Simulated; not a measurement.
# SbS4Cu3, r2SCAN +U: a self-consistent calculation at fixed positions

Program: an electronic-structure code (development build), plane waves with its own PAW datasets. The cell is strained, with displaced atoms. It was generated, and needn't be a real material. It carries a charge of +2 e.

## Input

Lengths are in Å, energies in eV and positions fractional. Keys for the starting density, mixing and convergence are left out.

```yaml
crystal:
  lattice:
    - [-0.056085, 5.40886, 0.015099]
    - [5.36693, -0.056085, -0.029529]
    - [2.684952, 2.661289, -5.417391]
  atoms:
    - { symbol: Sb, position: [0.997269, 0.009088, 0.998729] }
    - { symbol: S, position: [0.37311, 0.369654, 0.749854] }
    - { symbol: S, position: [0.616221, 0.123001, 0.257951] }
    - { symbol: S, position: [0.876293, 0.875693, 0.741558] }
    - { symbol: S, position: [0.135738, 0.626324, 0.246231] }
    - { symbol: Cu, position: [0.758936, 0.245564, 0.497872] }
    - { symbol: Cu, position: [0.262193, 0.754395, 0.498542] }
    - { symbol: Cu, position: [0.517274, 0.502969, 0.994271] }
kpoints:
  mp_grid: { grid: [4, 4, 4], shift: [0.0, 0.0, 0.0] }
magnetization:
  spin_polarized: true
scf:
  occupations: { method: fermi_dirac }
hamiltonian:
  pseudopotentials: { kind: paw }
  xc: r2scan
  hubbard:
    projectors: all-electron-ortho-atomic
    sites: [{ species: Cu, l: d, u_eff: 4.11 }]
total_charge: 2
basis:
  ecutwfc: 500
```

## Result

- Free energy: -30032.1886 eV per cell, -3754.0236 eV per atom (its zero depends on the PAW datasets)
- Energy extrapolated to zero smearing: -30032.1039 eV per cell
- Valence electrons: 94
- k-points at the start of the run: 36
- Spin: collinear, with every site's spin moment under 0.01 μB

Electrons near each atom are the smooth valence density's integral over a sphere (radii in Å: Sb 1.40, S 1.32, Cu 1.40). The spheres may overlap, only waves up to 11 Å⁻¹ are summed, and the values aren't ionic charges.

| Atom | Electrons |
|---|---|
| Sb 1 | 13.14 |
| S 2 | 5.33 |
| S 3 | 5.30 |
| S 4 | 5.30 |
| S 5 | 5.23 |
| Cu 6 | 18.52 |
| Cu 7 | 18.56 |
| Cu 8 | 18.52 |

Long-wave Fourier components of the smooth valence density, as the integral over the cell of the density times exp(-iG·r), in electrons:

| h k l | d, Å | Re | Im |
|---|---|---|---|
| 0 0 1 | 5.410 | -5.47 | 0.35 |
| 1 0 0 | 4.848 | -5.86 | 1.60 |
| 0 1 1 | 4.828 | -6.52 | -0.75 |
| 1 0 1 | 4.827 | -5.09 | 1.53 |
| 0 1 0 | 4.787 | -4.22 | -0.39 |
| 1 -1 0 | 3.849 | -5.67 | 1.43 |
| 1 1 1 | 3.770 | -5.73 | -0.47 |
| 1 -1 -1 | 3.154 | 53.2 | -14.7 |
| 1 -1 1 | 3.119 | 53.3 | 9.21 |
| 1 1 2 | 3.099 | 53.3 | -13.1 |
| 1 1 0 | 3.087 | 52.8 | 6.52 |
| 0 1 2 | 3.009 | -4.60 | -1.00 |
| 1 0 -1 | 3.008 | -5.33 | 1.69 |
| 1 0 2 | 2.993 | -6.18 | 0.66 |

This state isn't known to be the ground state.
